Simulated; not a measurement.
# Zr10Pd5, a composed functional: a self-consistent calculation at fixed positions

Program: an electronic-structure code (development build), plane waves with its own PAW datasets. The cell is a slab in vacuum. It was generated, and needn't be a real material.

## Input

Lengths are in Å, energies in eV and positions fractional. Keys for the starting density, mixing and convergence are left out.

```yaml
crystal:
  lattice:
    - [3.349847, 0.0, 0.0]
    - [0.1747, -13.076748, 0.0]
    - [0.0, 0.0, 23.77414635]
  atoms:
    - { symbol: Zr, position: [0.958252, 0.521778, 0.38008988] }
    - { symbol: Zr, position: [0.40417, 0.956605, 0.43460532] }
    - { symbol: Zr, position: [0.945641, 0.394802, 0.49464378] }
    - { symbol: Zr, position: [0.397981, 0.829727, 0.56134065] }
    - { symbol: Zr, position: [0.953207, 0.262503, 0.6255669] }
    - { symbol: Zr, position: [0.430053, 0.739452, 0.35753124] }
    - { symbol: Zr, position: [0.841603, 0.17682, 0.42907022] }
    - { symbol: Zr, position: [0.411406, 0.610852, 0.49223361] }
    - { symbol: Zr, position: [0.883938, 0.036479, 0.54533808] }
    - { symbol: Zr, position: [0.412286, 0.463635, 0.61522675] }
    - { symbol: Pd, position: [0.466285, 0.349229, 0.40277987] }
    - { symbol: Pd, position: [0.865712, 0.799388, 0.46039607] }
    - { symbol: Pd, position: [0.442195, 0.201238, 0.52465455] }
    - { symbol: Pd, position: [0.940558, 0.628312, 0.58463822] }
    - { symbol: Pd, position: [0.423185, 0.083742, 0.64246876] }
kpoints:
  mp_grid: { grid: [5, 2, 1], shift: [0.5, 0.5, 0.0] }
magnetization:
  spin_polarized: false
scf:
  occupations: { method: fermi_dirac }
  lower_state_search: "off"
hamiltonian:
  pseudopotentials: { kind: paw }
  xc:
    exchange: { pbe: { weight: 1.0, kappa: 1.248, mu: 0.2319 } }
    correlation: { pbe: { weight: 1.0, beta: 0.0548 } }
efield:
  axis: 3
  dipole_correction: true
basis:
  ecutwfc: 420
```

## Result

- Free energy: -76972.2529 eV per cell, -5131.4835 eV per atom (its zero depends on the PAW datasets)
- Energy extrapolated to zero smearing: -76971.9039 eV per cell
- Valence electrons: 210
- k-points at the start of the run: 5
- Spin: not polarised

Electrons near each atom are the smooth valence density's integral over a sphere (radii in Å: Zr 1.40, Pd 1.40). The spheres may overlap, only waves up to 11 Å⁻¹ are summed, and the values aren't ionic charges.

| Atom | Electrons |
|---|---|
| Zr 1 | 9.88 |
| Zr 2 | 9.95 |
| Zr 3 | 9.91 |
| Zr 4 | 9.86 |
| Zr 5 | 9.88 |
| Zr 6 | 9.83 |
| Zr 7 | 9.97 |
| Zr 8 | 9.91 |
| Zr 9 | 9.98 |
| Zr 10 | 9.91 |
| Pd 11 | 17.36 |
| Pd 12 | 17.35 |
| Pd 13 | 17.39 |
| Pd 14 | 17.29 |
| Pd 15 | 17.15 |

Long-wave Fourier components of the smooth valence density, as the integral over the cell of the density times exp(-iG·r), in electrons:

| h k l | d, Å | Re | Im |
|---|---|---|---|
| 0 0 1 | 23.774 | -177 | 6.99 |
| 0 1 0 | 13.077 | -5.79 | -10.9 |
| 0 0 2 | 11.887 | 97.6 | -8.10 |
| 0 1 1 | 11.458 | 16.4 | 18.2 |
| 0 1 -1 | 11.458 | -8.49 | -3.12 |
| 0 1 2 | 8.796 | -11.0 | -11.6 |
| 0 1 -2 | 8.796 | 13.4 | 12.3 |
| 0 0 3 | 7.925 | -16.2 | 2.14 |
| 0 1 3 | 6.777 | -9.43 | -5.19 |
| 0 1 -3 | 6.777 | -7.29 | -10.3 |
| 0 2 0 | 6.538 | -15.0 | -11.9 |
| 0 2 1 | 6.304 | 36.1 | 17.3 |
| 0 2 -1 | 6.304 | -6.60 | -1.96 |
| 0 0 4 | 5.944 | -30.1 | 6.36 |

This state isn't known to be the ground state.
